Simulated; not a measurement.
# Y2, PBE: a self-consistent calculation at fixed positions

Program: an electronic-structure code (development build), plane waves with its own PAW datasets. The system is an isolated atom, molecule or cluster in a periodic box.

## Input

Lengths are in Å, energies in eV and positions fractional. Keys for the starting density, mixing and convergence are left out.

```yaml
crystal:
  lattice:
    - [11.383328, 0.0, 0.0]
    - [0.0, 9.502058, 0.0]
    - [0.0, 0.0, 7.217276]
  atoms:
    - { symbol: "Y", position: [0.036185, 0.313668, 0.828994] }
    - { symbol: "Y", position: [0.305222, 0.474096, 0.840948] }
kpoints:
  mp_grid: { grid: [1, 1, 1], shift: [0.0, 0.0, 0.0] }
magnetization:
  spin_polarized: false
scf:
  occupations: { method: fermi_dirac }
  lower_state_search: "off"
hamiltonian:
  pseudopotentials: { kind: paw }
  xc: pbe
basis:
  ecutwfc: 420
```

## Result

- Free energy: -7690.3244 eV per cell, -3845.1622 eV per atom (its zero depends on the PAW datasets)
- Energy extrapolated to zero smearing: -7690.1146 eV per cell
- Valence electrons: 22
- k-points at the start of the run: 1
- Spin: not polarised

Electrons near each atom are the smooth valence density's integral over a sphere (radii in Å: Y 1.40). The spheres may overlap, only waves up to 11 Å⁻¹ are summed, and the values aren't ionic charges.

| Atom | Electrons |
|---|---|
| Y 1 | 8.68 |
| Y 2 | 8.68 |

Long-wave Fourier components of the smooth valence density, as its integral over the cell times exp(-iG·r), in electrons:

| h k l | d, Å | Re | Im |
|---|---|---|---|
| 1 0 0 | 11.383 | 6.50 | -12.0 |
| 0 1 0 | 9.502 | -13.6 | -10.7 |
| 1 1 0 | 7.295 | -3.91 | 1.68 |
| 1 -1 0 | 7.295 | 2.93 | 17.2 |
| 0 0 1 | 7.217 | 9.30 | 15.7 |
| 1 0 1 | 6.095 | 11.0 | -0.39 |
| 1 0 -1 | 6.095 | -6.16 | -10.3 |
| 0 1 1 | 5.747 | 1.91 | -14.3 |
| 0 1 -1 | 5.747 | -14.0 | 5.44 |
| 2 0 0 | 5.692 | 0.96 | 1.49 |
| 1 1 1 | 5.130 | -2.55 | -1.86 |
| 1 1 -1 | 5.130 | -0.55 | 4.26 |
| 1 -1 1 | 5.130 | -11.3 | 9.58 |
| 1 -1 -1 | 5.130 | 14.2 | 5.44 |

This state isn't known to be the ground state.
